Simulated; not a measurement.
# NdGe2Ru2, PBE: a self-consistent calculation at fixed positions

Program: an electronic-structure code (development build), plane waves with its own PAW datasets. The cell is a known structure type with other elements put in, then strained and with its atoms displaced. It was generated, and needn't be a real material.

## Input

Lengths are in Å, energies in eV and positions fractional. Keys for the starting density, mixing and convergence are left out.

```yaml
crystal:
  lattice:
    - [-0.02549, 4.179496, -0.05519]
    - [4.278947, -0.02549, -0.056054]
    - [2.191975, 2.141243, -4.981888]
  atoms:
    - { symbol: Nd, position: [0.006239, 0.997478, 0.973456] }
    - { symbol: Ge, position: [0.379805, 0.381979, 0.247409] }
    - { symbol: Ge, position: [0.641101, 0.632533, 0.743156] }
    - { symbol: Ru, position: [0.750559, 0.250435, 0.514438] }
    - { symbol: Ru, position: [0.258635, 0.745313, 0.503803] }
kpoints:
  mp_grid: { grid: [5, 5, 4], shift: [0.0, 0.0, 0.5] }
magnetization:
  spin_polarized: false
scf:
  occupations: { method: fermi_dirac }
  lower_state_search: "off"
hamiltonian:
  pseudopotentials: { kind: paw }
  xc: pbe
basis:
  ecutwfc: 420
```

## Result

- Free energy: -27679.7497 eV per cell, -5535.9499 eV per atom (its zero depends on the PAW datasets)
- Energy extrapolated to zero smearing: -27679.4698 eV per cell
- Valence electrons: 74
- k-points at the start of the run: 50
- Spin: not polarised

Electrons near each atom are the smooth valence density's integral over a sphere (radii in Å: Nd 1.40, Ge 1.40, Ru 1.40). The spheres may overlap, only waves up to 11 Å⁻¹ are summed, and the values aren't ionic charges.

| Atom | Electrons |
|---|---|
| Nd 1 | 11.54 |
| Ge 2 | 13.44 |
| Ge 3 | 13.64 |
| Ru 4 | 15.39 |
| Ru 5 | 15.39 |

Long-wave Fourier components of the smooth valence density, as the integral over the cell of the density times exp(-iG·r), in electrons:

| h k l | d, Å | Re | Im |
|---|---|---|---|
| 0 0 1 | 4.924 | -16.6 | 3.21 |
| 0 1 1 | 3.962 | -5.71 | 1.80 |
| 0 1 0 | 3.886 | -7.29 | 0.85 |
| 1 0 1 | 3.883 | -7.55 | 1.70 |
| 1 0 0 | 3.810 | -6.98 | 0.67 |
| 1 -1 0 | 3.008 | 6.51 | 0.07 |
| 1 1 1 | 2.970 | 6.40 | 0.76 |
| 0 1 2 | 2.638 | 16.7 | 2.19 |
| 1 0 2 | 2.615 | 18.3 | 1.38 |
| 1 1 2 | 2.586 | 21.6 | -0.56 |
| 0 1 -1 | 2.571 | 17.4 | -1.75 |
| 1 -1 1 | 2.567 | 21.9 | -1.07 |
| 1 -1 -1 | 2.566 | 20.6 | -0.84 |
| 1 0 -1 | 2.549 | 18.9 | -2.25 |

This state isn't known to be the ground state. Spin polarisation was switched off, and a magnetic state may lie much lower.
